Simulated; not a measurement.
# SnH4, B3LYP: a self-consistent calculation at fixed positions

Program: an electronic-structure code (development build), plane waves with its own PAW datasets. The system is an isolated atom, molecule or cluster in a periodic box.

## Input

Lengths are in Å, energies in eV and positions fractional. Keys for the starting density, mixing and convergence are left out.

```yaml
crystal:
  lattice:
    - [10.119172, 0.0, 0.0]
    - [0.0, 10.04083, 0.0]
    - [0.0, 0.0, 10.338386]
  atoms:
    - { symbol: Sn, position: [0.535839902, 0.548253848, 0.486530489] }
    - { symbol: H, position: [0.62556801, 0.622646548, 0.366492568] }
    - { symbol: H, position: [0.607975072, 0.577234044, 0.633507432] }
    - { symbol: H, position: [0.37443199, 0.604793146, 0.492213115] }
    - { symbol: H, position: [0.534680352, 0.377353452, 0.45986741] }
kpoints:
  mp_grid: { grid: [1, 1, 1], shift: [0, 0, 0] }
magnetization:
  spin_polarized: false
scf:
  occupations: { method: fermi_dirac }
hamiltonian:
  pseudopotentials: { kind: paw }
  xc: b3lyp
basis:
  ecutwfc: 420
```

## Result

- Free energy: -6101.7836 eV per cell, -1220.3567 eV per atom (its zero depends on the PAW datasets)
- Valence electrons: 18
- k-points at the start of the run: 1
- Spin: not polarised

Electrons near each atom are the smooth valence density's integral over a sphere (radii in Å: Sn 1.40, H 0.66). The spheres may overlap, only waves up to 11 Å⁻¹ are summed, and the values aren't ionic charges.

| Atom | Electrons |
|---|---|
| Sn 1 | 12.55 |
| H 2 | 0.66 |
| H 3 | 0.66 |
| H 4 | 0.65 |
| H 5 | 0.65 |

Long-wave Fourier components of the smooth valence density, as its integral over the cell times exp(-iG·r), in electrons:

| h k l | d, Å | Re | Im |
|---|---|---|---|
| 0 0 1 | 10.338 | -16.3 | -1.40 |
| 1 0 0 | 10.119 | -15.9 | 3.76 |
| 0 1 0 | 10.041 | -15.6 | 4.97 |
| 1 0 1 | 7.232 | 14.9 | -1.88 |
| 1 0 -1 | 7.232 | 14.3 | -4.35 |
| 0 1 1 | 7.203 | 14.5 | -3.27 |
| 0 1 -1 | 7.203 | 13.9 | -5.43 |
| 1 1 0 | 7.128 | 12.8 | -7.42 |
| 1 -1 0 | 7.128 | 14.8 | 0.89 |
| 1 1 1 | 5.868 | -12.5 | 5.63 |
| 1 1 -1 | 5.868 | -11.6 | 7.28 |
| 1 -1 1 | 5.868 | -13.4 | -2.07 |
| 1 -1 -1 | 5.868 | -13.5 | 0.19 |
| 0 0 2 | 5.169 | 12.6 | 2.43 |

This state isn't known to be the ground state.
